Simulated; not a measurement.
# CdTlSe2, PBE: a self-consistent calculation at fixed positions

Program: an electronic-structure code (development build), plane waves with its own PAW datasets. The cell is a known structure type with other elements put in, at an estimated volume, with no exact symmetry. It was generated, and needn't be a real material.

## Input

Lengths are in Å, energies in eV and positions fractional. Keys for the starting density, mixing and convergence are left out.

```yaml
crystal:
  lattice:
    - [1.91201656, 3.30883844, 0.01016533]
    - [-1.93319137, 3.32106356, 0.00827255]
    - [0.00353656, 0.01988732, 7.20554813]
  atoms:
    - { symbol: Cd, position: [0.068657, 0.991756, 0.003568] }
    - { symbol: Tl, position: [0.046985, 0.963444, 0.49791] }
    - { symbol: Se, position: [0.355852, 0.340688, 0.256649] }
    - { symbol: Se, position: [0.669416, 0.678895, 0.763557] }
kpoints:
  mp_grid: { grid: [5, 5, 3], shift: [0.5, 0.5, 0.5] }
magnetization:
  spin_polarized: false
scf:
  occupations: { method: methfessel_paxton, width: 0.1018 }
hamiltonian:
  pseudopotentials: { kind: paw }
  xc: pbe
basis:
  ecutwfc: 420
```

## Result

- Free energy: -30637.5226 eV per cell, -7659.3807 eV per atom (its zero depends on the PAW datasets)
- Energy extrapolated to zero smearing: -30637.5227 eV per cell
- Valence electrons: 65
- k-points at the start of the run: 38
- Spin: not polarised

Electrons near each atom are the smooth valence density's integral over a sphere (radii in Å: Cd 1.40, Tl 1.40, Se 1.40). The spheres may overlap, only waves up to 11 Å⁻¹ are summed, and the values aren't ionic charges.

| Atom | Electrons |
|---|---|
| Cd 1 | 18.65 |
| Tl 2 | 11.30 |
| Se 3 | 15.06 |
| Se 4 | 15.04 |

Long-wave Fourier components of the smooth valence density, as its integral over the cell times exp(-iG·r), in electrons:

| h k l | d, Å | Re | Im |
|---|---|---|---|
| 0 0 1 | 7.205 | 7.65 | -0.58 |
| 0 0 2 | 3.603 | -0.99 | 2.62 |
| 0 1 0 | 3.335 | 10.5 | 3.16 |
| 1 0 0 | 3.317 | 7.53 | -7.17 |
| 1 1 0 | 3.315 | 10.4 | -4.31 |
| 0 1 1 | 3.029 | -12.5 | 1.16 |
| 0 1 -1 | 3.025 | 25.5 | -0.45 |
| 1 1 1 | 3.018 | 24.3 | -8.80 |
| 1 0 1 | 3.017 | -12.8 | -1.37 |
| 1 0 -1 | 3.009 | 23.7 | -3.54 |
| 1 1 -1 | 3.005 | -13.8 | -2.66 |
| 0 1 2 | 2.450 | 25.0 | -0.11 |
| 1 1 2 | 2.446 | 24.8 | -7.41 |
| 0 1 -2 | 2.445 | 26.4 | 2.84 |

This state isn't known to be the ground state.
